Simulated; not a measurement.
# In4HgAl2, a composed functional: a self-consistent calculation at fixed positions

Program: an electronic-structure code (development build), plane waves with its own PAW datasets. The cell is a known structure type with other elements put in, then strained and with its atoms displaced. It was generated, and needn't be a real material.

## Input

Lengths are in Å, energies in eV and positions fractional. Keys for the starting density, mixing and convergence are left out.

```yaml
crystal:
  lattice:
    - [-0.032591, 5.762469, -0.036926]
    - [5.918819, -0.032591, 0.014444]
    - [2.928444, 2.902442, -5.880469]
  atoms:
    - { symbol: In, position: [0.387975, 0.389554, 0.754389] }
    - { symbol: In, position: [0.611522, 0.128762, 0.262212] }
    - { symbol: In, position: [0.860206, 0.841079, 0.770601] }
    - { symbol: In, position: [0.13843, 0.628506, 0.251005] }
    - { symbol: Hg, position: [0.998851, 0.999184, 0.003327] }
    - { symbol: Al, position: [0.751741, 0.233719, 0.498667] }
    - { symbol: Al, position: [0.517949, 0.492442, 0.997443] }
kpoints:
  mp_grid: { grid: [2, 2, 2], shift: [0, 0, 0] }
magnetization:
  spin_polarized: false
scf:
  occupations: { method: gaussian, width: 0.0395 }
hamiltonian:
  pseudopotentials: { kind: paw }
  xc:
    exchange: hjs_pbesol
    correlation: pbesol
    exx: { coeff: 0.233, omega: 0.238 }
basis:
  ecutwfc: 420
```

## Result

The hybrid ran on the mesh above. Its free energy and density were then corrected to a 4×4×3 mesh, by adding the change that a PBEsol run showed between the two meshes.

- Free energy: -36946.4345 eV per cell, -5278.0621 eV per atom (its zero depends on the PAW datasets)
- Valence electrons: 78
- k-points at the start of the run: 8
- Spin: not polarised

Electrons near each atom are the smooth valence density's integral over a sphere (radii in Å: In 1.40, Hg 1.40, Al 1.40). The spheres may overlap, only waves up to 11 Å⁻¹ are summed, and the values aren't ionic charges.

| Atom | Electrons |
|---|---|
| In 1 | 11.57 |
| In 2 | 11.64 |
| In 3 | 11.64 |
| In 4 | 11.52 |
| Hg 5 | 18.84 |
| Al 6 | 2.17 |
| Al 7 | 2.45 |

Long-wave Fourier components of the smooth valence density, as its integral over the cell times exp(-iG·r), in electrons:

| h k l | d, Å | Re | Im |
|---|---|---|---|
| 0 0 1 | 5.869 | 18.3 | -0.41 |
| 0 1 0 | 5.295 | 12.9 | 0.30 |
| 0 1 1 | 5.274 | 12.8 | 0.52 |
| 1 0 1 | 5.199 | 13.8 | -1.57 |
| 1 0 0 | 5.146 | 12.5 | 2.16 |
| 1 -1 0 | 4.152 | 15.5 | -1.52 |
| 1 1 1 | 4.106 | 15.7 | -1.32 |
| 1 -1 1 | 3.410 | 17.7 | 32.6 |
| 1 1 2 | 3.373 | 11.9 | -33.0 |
| 1 -1 -1 | 3.369 | 16.5 | -32.8 |
| 1 1 0 | 3.355 | 14.3 | 32.5 |
| 0 1 -1 | 3.271 | 14.1 | 4.09 |
| 0 1 2 | 3.257 | 14.1 | -1.19 |
| 1 0 2 | 3.256 | 12.6 | 0.62 |

This state isn't known to be the ground state.
